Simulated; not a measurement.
# Te8P2In2, r2SCAN: a self-consistent calculation at fixed positions

Program: an electronic-structure code (development build), plane waves with its own PAW datasets. The cell is a known structure type with other elements put in, then strained and with its atoms displaced. It was generated, and needn't be a real material.

## Input

Lengths are in Å, energies in eV and positions fractional. Keys for the starting density, mixing and convergence are left out.

```yaml
crystal:
  lattice:
    - [3.440237, 5.183023, -0.025688]
    - [3.512104, -5.231612, 0.030606]
    - [-0.00627, 0.048521, -9.07853]
  atoms:
    - { symbol: Te, position: [0.712982, 0.771604, 0.754306] }
    - { symbol: Te, position: [0.288627, 0.236145, 0.246737] }
    - { symbol: Te, position: [0.757485, 0.716301, 0.249761] }
    - { symbol: Te, position: [0.226195, 0.281285, 0.757481] }
    - { symbol: P, position: [0.358484, 0.63887, 0.75156] }
    - { symbol: P, position: [0.633865, 0.367443, 0.250119] }
    - { symbol: In, position: [0.011198, 0.002648, 0.010811] }
    - { symbol: In, position: [0.004234, 0.995025, 0.508931] }
    - { symbol: Te, position: [0.246468, 0.752778, 0.936306] }
    - { symbol: Te, position: [0.754323, 0.252017, 0.433359] }
    - { symbol: Te, position: [0.749169, 0.239219, 0.054073] }
    - { symbol: Te, position: [0.255393, 0.758583, 0.561886] }
kpoints:
  mp_grid: { grid: [3, 3, 2], shift: [0.0, 0.5, 0.5] }
magnetization:
  spin_polarized: false
scf:
  occupations: { method: cold, width: 0.1089 }
  lower_state_search: "off"
hamiltonian:
  pseudopotentials: { kind: paw }
  xc: r2scan
basis:
  ecutwfc: 500
```

## Result

- Free energy: -68683.7632 eV per cell, -5723.6469 eV per atom (its zero depends on the PAW datasets)
- Energy extrapolated to zero smearing: -68683.7627 eV per cell
- Valence electrons: 164
- k-points at the start of the run: 9
- Spin: not polarised

Electrons near each atom are the smooth valence density's integral over a sphere (radii in Å: Te 1.40, P 1.39, In 1.40). The spheres may overlap, only waves up to 11 Å⁻¹ are summed, and the values aren't ionic charges.

| Atom | Electrons |
|---|---|
| Te 1 | 14.60 |
| Te 2 | 14.69 |
| Te 3 | 14.60 |
| Te 4 | 14.55 |
| P 5 | 6.78 |
| P 6 | 6.80 |
| In 7 | 11.64 |
| In 8 | 11.57 |
| Te 9 | 14.64 |
| Te 10 | 14.55 |
| Te 11 | 14.47 |
| Te 12 | 14.58 |

Long-wave Fourier components of the smooth valence density, as its integral over the cell times exp(-iG·r), in electrons:

| h k l | d, Å | Re | Im |
|---|---|---|---|
| 0 0 1 | 9.078 | 1.83 | 0.28 |
| 0 1 0 | 5.819 | 15.9 | 0.13 |
| 1 0 0 | 5.745 | 13.1 | -0.95 |
| 1 -1 0 | 5.207 | 16.8 | 0.58 |
| 0 1 -1 | 4.915 | 25.1 | -2.26 |
| 0 1 1 | 4.883 | -24.1 | -0.42 |
| 1 0 1 | 4.865 | 24.9 | 0.71 |
| 1 0 -1 | 4.844 | -24.4 | -1.77 |
| 0 0 2 | 4.539 | -0.65 | 0.53 |
| 1 -1 1 | 4.538 | -20.4 | -0.58 |
| 1 -1 -1 | 4.496 | 21.9 | 1.90 |
| 0 1 -2 | 3.591 | 22.3 | 2.90 |
| 1 0 2 | 3.570 | 22.1 | -1.86 |
| 0 1 2 | 3.567 | 24.3 | -3.43 |

This state isn't known to be the ground state.
